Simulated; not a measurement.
# NaCd4As3, a composed functional: a self-consistent calculation at fixed positions

Program: an electronic-structure code (development build), plane waves with its own PAW datasets. The cell is a crystal's, with a point defect. It was generated, and needn't be a real material.

## Input

Lengths are in Å, energies in eV and positions fractional. Keys for the starting density, mixing and convergence are left out.

```yaml
crystal:
  lattice:
    - [2.254313, 3.882019, 0.051306]
    - [-2.256215, 3.883117, 0.028036]
    - [0.05928, -2.472928, 11.596419]
  atoms:
    - { symbol: Na, position: [0.468154, 0.48037, 0.496192] }
    - { symbol: Cd, position: [0.082072, 0.12395, 0.274952] }
    - { symbol: Cd, position: [0.855433, 0.974261, 0.714517] }
    - { symbol: As, position: [0.375224, 0.33555, 0.906063] }
    - { symbol: Cd, position: [0.670939, 0.721964, 0.089154] }
    - { symbol: As, position: [0.284188, 0.255872, 0.671408] }
    - { symbol: As, position: [0.824189, 0.780599, 0.365147] }
    - { symbol: Cd, position: [0.973766, 0.046191, 0.995211] }
kpoints:
  mp_grid: { grid: [5, 5, 2], shift: [0.5, 0.5, 0.0] }
magnetization:
  spin_polarized: false
scf:
  occupations: { method: fermi_dirac }
  lower_state_search: "off"
hamiltonian:
  pseudopotentials: { kind: paw }
  xc: { exchange: r2scan, correlation: pbesol }
basis:
  ecutwfc: 500
```

## Result

- Free energy: -49208.5950 eV per cell, -6151.0744 eV per atom (its zero depends on the PAW datasets)
- Energy extrapolated to zero smearing: -49208.5641 eV per cell
- Valence electrons: 134
- k-points at the start of the run: 26
- Spin: not polarised

Electrons near each atom are the smooth valence density's integral over a sphere (radii in Å: Na 1.40, Cd 1.40, As 1.40). The spheres may overlap, only waves up to 11 Å⁻¹ are summed, and the values aren't ionic charges.

| Atom | Electrons |
|---|---|
| Na 1 | 8.25 |
| Cd 2 | 18.64 |
| Cd 3 | 18.84 |
| As 4 | 13.98 |
| Cd 5 | 18.65 |
| As 6 | 14.24 |
| As 7 | 13.99 |
| Cd 8 | 18.86 |

Long-wave Fourier components of the smooth valence density, as its integral over the cell times exp(-iG·r), in electrons:

| h k l | d, Å | Re | Im |
|---|---|---|---|
| 0 0 1 | 11.621 | 15.3 | -0.22 |
| 0 0 2 | 5.810 | -3.34 | -2.19 |
| 1 0 0 | 3.883 | 18.3 | 10.1 |
| 0 1 0 | 3.877 | 27.1 | -8.60 |
| 0 0 3 | 3.873 | 42.2 | -9.08 |
| 1 1 -1 | 3.850 | 41.3 | -15.1 |
| 0 1 -1 | 3.806 | -10.8 | -0.51 |
| 1 1 0 | 3.805 | -1.49 | 10.6 |
| 1 0 -1 | 3.790 | -7.14 | 15.8 |
| 1 0 1 | 3.584 | 12.5 | -4.31 |
| 0 1 1 | 3.562 | 26.8 | 0.84 |
| 1 1 -2 | 3.520 | 24.7 | -7.54 |
| 1 1 1 | 3.421 | -29.7 | -4.53 |
| 0 1 -2 | 3.403 | -25.1 | 12.9 |

This state isn't known to be the ground state.
